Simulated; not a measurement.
# Rh4Mg4Pr4, PBE: a self-consistent calculation at fixed positions

Program: an electronic-structure code (development build), plane waves with its own PAW datasets. The cell is strained, with displaced atoms. It was generated, and needn't be a real material.

## Input

Lengths are in Å, energies in eV and positions fractional. Keys for the starting density, mixing and convergence are left out.

```yaml
crystal:
  lattice:
    - [7.080721, 0.043104, 0.079974]
    - [0.024847, 4.207899, -0.016448]
    - [0.09636, -0.034379, 8.673901]
  atoms:
    - { symbol: Rh, position: [0.259715, 0.257114, 0.369023] }
    - { symbol: Rh, position: [0.246366, 0.748805, 0.872866] }
    - { symbol: Rh, position: [0.752426, 0.25185, 0.13073] }
    - { symbol: Rh, position: [0.751403, 0.734779, 0.635825] }
    - { symbol: Mg, position: [0.138051, 0.252752, 0.055194] }
    - { symbol: Mg, position: [0.363762, 0.755229, 0.555954] }
    - { symbol: Mg, position: [0.633143, 0.250358, 0.440473] }
    - { symbol: Mg, position: [0.866451, 0.756116, 0.935736] }
    - { symbol: Pr, position: [0.037968, 0.270477, 0.677951] }
    - { symbol: Pr, position: [0.46527, 0.743286, 0.171089] }
    - { symbol: Pr, position: [0.53575, 0.253251, 0.817058] }
    - { symbol: Pr, position: [0.962333, 0.750104, 0.319627] }
kpoints:
  mp_grid: { grid: [3, 4, 2], shift: [0.0, 0.0, 0.0] }
magnetization:
  spin_polarized: false
scf:
  occupations: { method: fermi_dirac }
  lower_state_search: "off"
hamiltonian:
  pseudopotentials: { kind: paw }
  xc: pbe
basis:
  ecutwfc: 420
```

## Result

- Free energy: -61050.0124 eV per cell, -5087.5010 eV per atom (its zero depends on the PAW datasets)
- Energy extrapolated to zero smearing: -61049.1541 eV per cell
- Valence electrons: 160
- k-points at the start of the run: 14
- Spin: not polarised

Electrons near each atom are the smooth valence density's integral over a sphere (radii in Å: Rh 1.40, Mg 1.40, Pr 1.40). The spheres may overlap, only waves up to 11 Å⁻¹ are summed, and the values aren't ionic charges.

| Atom | Electrons |
|---|---|
| Rh 1 | 16.25 |
| Rh 2 | 16.27 |
| Rh 3 | 16.25 |
| Rh 4 | 16.27 |
| Mg 5 | 9.13 |
| Mg 6 | 9.11 |
| Mg 7 | 9.12 |
| Mg 8 | 9.14 |
| Pr 9 | 10.48 |
| Pr 10 | 10.47 |
| Pr 11 | 10.47 |
| Pr 12 | 10.45 |

Long-wave Fourier components of the smooth valence density, as its integral over the cell times exp(-iG·r), in electrons:

| h k l | d, Å | Re | Im |
|---|---|---|---|
| 0 0 1 | 8.672 | 0.85 | 0.69 |
| 1 0 0 | 7.079 | -0.40 | -0.22 |
| 1 0 1 | 5.545 | 5.44 | 0.89 |
| 1 0 -1 | 5.425 | 6.36 | -1.14 |
| 0 0 2 | 4.336 | -0.61 | 0.17 |
| 0 1 0 | 4.208 | -3.30 | 0.00 |
| 0 1 -1 | 3.798 | 23.1 | 1.81 |
| 0 1 1 | 3.774 | -20.8 | -0.05 |
| 1 0 2 | 3.735 | 28.6 | -2.38 |
| 1 0 -2 | 3.661 | -29.2 | -2.42 |
| 1 1 0 | 3.636 | -0.66 | 0.97 |
| 1 -1 0 | 3.598 | -0.28 | -1.60 |
| 2 0 0 | 3.539 | -27.9 | 1.44 |
| 1 1 1 | 3.359 | 15.2 | -1.59 |

This state isn't known to be the ground state.
